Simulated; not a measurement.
# S2Ti2, r2SCAN: a self-consistent calculation at fixed positions

Program: an electronic-structure code (development build), plane waves with its own PAW datasets. The cell is a known structure type with other elements put in, at an estimated volume. It was generated, and needn't be a real material.

## Input

Lengths are in Å, energies in eV and positions fractional. Keys for the starting density, mixing and convergence are left out.

```yaml
crystal:
  lattice:
    - [1.700399, 2.945176, 0.0]
    - [-1.700399, 2.945176, 0.0]
    - [0.0, 0.0, 5.702875]
  atoms:
    - { symbol: S, position: [0.0, 0.0, 0.0], spin: 0.0 }
    - { symbol: S, position: [0.0, 0.0, 0.5], spin: 0.0 }
    - { symbol: Ti, position: [0.3333, 0.3334, 0.25], spin: 1.0 }
    - { symbol: Ti, position: [0.6666, 0.6667, 0.75], spin: 1.0 }
kpoints:
  mp_grid: { grid: [6, 6, 3], shift: [0.0, 0.0, 0.0] }
magnetization:
  spin_polarized: true
scf:
  occupations: { method: fermi_dirac }
hamiltonian:
  pseudopotentials: { kind: paw }
  xc: r2scan
basis:
  ecutwfc: 500
```

## Result

- Free energy: -6825.4606 eV per cell, -1706.3652 eV per atom (its zero depends on the PAW datasets)
- Energy extrapolated to zero smearing: -6825.4214 eV per cell
- Valence electrons: 36
- k-points at the start of the run: 26
- Spin: collinear, with every site's spin moment under 0.01 μB

Electrons near each atom are the smooth valence density's integral over a sphere (radii in Å: S 1.32, Ti 1.40). The spheres may overlap, only waves up to 11 Å⁻¹ are summed, and the values aren't ionic charges.

| Atom | Electrons |
|---|---|
| S 1 | 5.82 |
| S 2 | 5.82 |
| Ti 3 | 11.23 |
| Ti 4 | 11.23 |

Long-wave Fourier components of the smooth valence density, as its integral over the cell times exp(-iG·r), in electrons:

| h k l | d, Å | Re | Im |
|---|---|---|---|
| 0 1 0 | 2.945 | -2.06 | 0.00 |
| 1 0 0 | 2.945 | -2.06 | 0.00 |
| 1 1 0 | 2.945 | -2.06 | 0.00 |
| 0 0 2 | 2.851 | -9.28 | 0.00 |
| 1 0 1 | 2.617 | -11.2 | 0.00 |
| 1 0 -1 | 2.617 | 11.2 | 0.00 |
| 0 1 1 | 2.617 | -11.2 | 0.00 |
| 0 1 -1 | 2.617 | 11.2 | 0.00 |
| 1 1 1 | 2.617 | 11.2 | 0.00 |
| 1 1 -1 | 2.617 | -11.2 | 0.00 |
| 1 0 2 | 2.049 | 6.84 | 0.00 |
| 1 0 -2 | 2.049 | 6.84 | 0.00 |
| 0 1 2 | 2.049 | 6.84 | 0.00 |
| 0 1 -2 | 2.049 | 6.84 | 0.00 |

This state isn't known to be the ground state.
